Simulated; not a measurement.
# Mg4B16Os12, LDA: a self-consistent calculation at fixed positions

Program: an electronic-structure code (development build), plane waves with its own PAW datasets. The cell is a slab in vacuum. It was generated, and needn't be a real material.

## Input

Lengths are in Å, energies in eV and positions fractional. Keys for the starting density, mixing and convergence are left out.

```yaml
crystal:
  lattice:
    - [6.197661, 0.0, 0.0]
    - [-0.255754, -9.859362, 0.0]
    - [0.0, 0.0, 22.26817761]
  atoms:
    - { symbol: Mg, position: [0.831777, 0.993742, 0.61828938] }
    - { symbol: Mg, position: [0.893925, 0.975926, 0.51476763] }
    - { symbol: Mg, position: [0.024816, 0.510079, 0.38654486] }
    - { symbol: Mg, position: [0.898082, 0.502645, 0.50064707] }
    - { symbol: B, position: [0.236834, 0.912827, 0.45692613] }
    - { symbol: B, position: [0.108309, 0.887636, 0.58474646] }
    - { symbol: B, position: [0.661357, 0.402756, 0.40903395] }
    - { symbol: B, position: [0.524297, 0.394006, 0.54352479] }
    - { symbol: B, position: [0.607231, 0.111516, 0.41674963] }
    - { symbol: B, position: [0.515641, 0.098988, 0.54784296] }
    - { symbol: B, position: [0.248689, 0.616027, 0.46000444] }
    - { symbol: B, position: [0.151594, 0.629082, 0.58420651] }
    - { symbol: B, position: [0.662395, 0.743679, 0.47986325] }
    - { symbol: B, position: [0.564855, 0.725069, 0.61169124] }
    - { symbol: B, position: [0.202981, 0.244163, 0.38923739] }
    - { symbol: B, position: [0.120772, 0.249317, 0.52141787] }
    - { symbol: Os, position: [0.996422, 0.769131, 0.45457597] }
    - { symbol: Os, position: [0.906175, 0.726953, 0.57086621] }
    - { symbol: Os, position: [0.879028, 0.24236, 0.4334896] }
    - { symbol: Os, position: [0.798538, 0.255077, 0.55809482] }
    - { symbol: B, position: [0.270686, 0.759609, 0.38171063] }
    - { symbol: B, position: [0.170799, 0.742826, 0.52007088] }
    - { symbol: B, position: [0.598901, 0.239159, 0.47592146] }
    - { symbol: B, position: [0.515889, 0.25368, 0.60798034] }
    - { symbol: Os, position: [0.341336, 0.3969, 0.46763977] }
    - { symbol: Os, position: [0.231752, 0.382777, 0.59538266] }
    - { symbol: Os, position: [0.566441, 0.886917, 0.40421853] }
    - { symbol: Os, position: [0.475143, 0.909177, 0.54725307] }
    - { symbol: Os, position: [0.559129, 0.598339, 0.41307057] }
    - { symbol: Os, position: [0.481311, 0.610068, 0.54182387] }
    - { symbol: Os, position: [0.310575, 0.110275, 0.47118131] }
    - { symbol: Os, position: [0.198383, 0.08862, 0.59202279] }
kpoints:
  mp_grid: { grid: [3, 2, 1], shift: [0.0, 0.0, 0.0] }
magnetization:
  spin_polarized: false
scf:
  occupations: { method: cold, width: 0.0111 }
  lower_state_search: "off"
hamiltonian:
  pseudopotentials: { kind: paw }
  xc: lda
efield:
  axis: 3
  dipole_correction: true
  amplitude: -0.26
basis:
  ecutwfc: 420
```

## Result

- Free energy: -143397.2628 eV per cell, -4481.1645 eV per atom (its zero depends on the PAW datasets)
- Energy extrapolated to zero smearing: -143397.2629 eV per cell
- Valence electrons: 280
- k-points at the start of the run: 4
- Spin: not polarised

Electrons near each atom are the smooth valence density's integral over a sphere (radii in Å: Mg 1.40, B 1.15, Os 1.40). The spheres may overlap, only waves up to 11 Å⁻¹ are summed, and the values aren't ionic charges.

| Atom | Electrons |
|---|---|
| Mg 1 | 9.29 |
| Mg 2 | 9.47 |
| Mg 3 | 8.93 |
| Mg 4 | 9.19 |
| B 5 | 3.10 |
| B 6 | 3.17 |
| B 7 | 2.85 |
| B 8 | 3.27 |
| B 9 | 2.87 |
| B 10 | 3.48 |
| B 11 | 3.07 |
| B 12 | 3.21 |
| B 13 | 3.05 |
| B 14 | 2.69 |
| B 15 | 2.37 |
| B 16 | 3.13 |
| Os 17 | 15.57 |
| Os 18 | 15.58 |
| Os 19 | 15.14 |
| Os 20 | 15.14 |
| B 21 | 2.43 |
| B 22 | 3.81 |
| B 23 | 3.41 |
| B 24 | 2.79 |
| Os 25 | 15.20 |
| Os 26 | 14.80 |
| Os 27 | 14.67 |
| Os 28 | 15.15 |
| Os 29 | 15.01 |
| Os 30 | 15.28 |
| Os 31 | 15.39 |
| Os 32 | 15.05 |

Long-wave Fourier components of the smooth valence density, as its integral over the cell times exp(-iG·r), in electrons:

| h k l | d, Å | Re | Im |
|---|---|---|---|
| 0 0 1 | 22.268 | -250 | 5.89 |
| 0 0 2 | 11.134 | 172 | -9.79 |
| 0 1 0 | 9.859 | 1.44 | 2.17 |
| 0 1 1 | 9.015 | 5.94 | 10.8 |
| 0 1 -1 | 9.015 | -7.71 | -14.4 |
| 0 0 3 | 7.423 | -76.1 | 10.6 |
| 0 1 2 | 7.381 | -9.67 | -18.5 |
| 0 1 -2 | 7.381 | 8.85 | 20.0 |
| 1 0 0 | 6.196 | -1.85 | -4.48 |
| 1 0 1 | 5.969 | 7.85 | 12.1 |
| 1 0 -1 | 5.969 | -3.43 | -3.75 |
| 0 1 3 | 5.930 | 6.94 | 17.6 |
| 0 1 -3 | 5.930 | -3.77 | -16.9 |
| 0 0 4 | 5.567 | -4.43 | -8.49 |

This state isn't known to be the ground state.
